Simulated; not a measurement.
# N2CaC, PBE: a self-consistent calculation at fixed positions

Program: an electronic-structure code (development build), plane waves with its own PAW datasets. The cell is strained, with displaced atoms. It was generated, and needn't be a real material.

## Input

Lengths are in Å, energies in eV and positions fractional. Keys for the starting density, mixing and convergence are left out.

```yaml
crystal:
  lattice:
    - [1.315638, -3.716551, 0.00033]
    - [-0.060372, 2.081754, -3.223987]
    - [4.048667, 3.614579, 0.040039]
  atoms:
    - { symbol: "N", position: [0.433982, 0.58223, 0.27161] }
    - { symbol: "N", position: [0.583779, 0.425767, 0.73281] }
    - { symbol: Ca, position: [0.987736, 0.98886, 0.006268] }
    - { symbol: C, position: [0.492306, 0.493111, 0.494288] }
kpoints:
  mp_grid: { grid: [6, 6, 4], shift: [0.0, 0.5, 0.5] }
magnetization:
  spin_polarized: false
scf:
  occupations: { method: fermi_dirac }
  lower_state_search: "off"
hamiltonian:
  pseudopotentials: { kind: paw }
  xc: pbe
basis:
  ecutwfc: 420
```

## Result

- Free energy: -2838.0372 eV per cell, -709.5093 eV per atom (its zero depends on the PAW datasets)
- Energy extrapolated to zero smearing: -2838.0372 eV per cell
- Valence electrons: 24
- k-points at the start of the run: 72
- Spin: not polarised

Electrons near each atom are the smooth valence density's integral over a sphere (radii in Å: N 1.02, Ca 1.40, C 1.06). The spheres may overlap, only waves up to 11 Å⁻¹ are summed, and the values aren't ionic charges.

| Atom | Electrons |
|---|---|
| N 1 | 5.64 |
| N 2 | 5.45 |
| Ca 3 | 8.37 |
| C 4 | 5.94 |

Long-wave Fourier components of the smooth valence density, as the integral over the cell of the density times exp(-iG·r), in electrons:

| h k l | d, Å | Re | Im |
|---|---|---|---|
| 0 0 1 | 4.935 | 3.51 | -0.34 |
| 1 -1 -1 | 3.299 | -3.07 | 0.48 |
| 1 0 0 | 3.268 | -3.10 | 0.72 |
| 0 1 0 | 3.229 | -3.00 | 0.50 |
| 1 0 -1 | 3.107 | 12.0 | 0.51 |
| 1 -1 0 | 3.082 | 12.1 | -0.06 |
| 0 1 1 | 2.967 | 11.7 | 0.19 |
| 0 1 -1 | 2.497 | 4.32 | 0.52 |
| 1 -1 -2 | 2.495 | 4.33 | 0.27 |
| 0 0 2 | 2.467 | 0.67 | -0.08 |
| 1 0 1 | 2.456 | 4.36 | 0.48 |
| 1 0 -2 | 2.260 | 6.70 | 0.64 |
| 1 -1 1 | 2.232 | 6.58 | -0.42 |
| 0 1 2 | 2.165 | 6.29 | -0.44 |

This state isn't known to be the ground state.
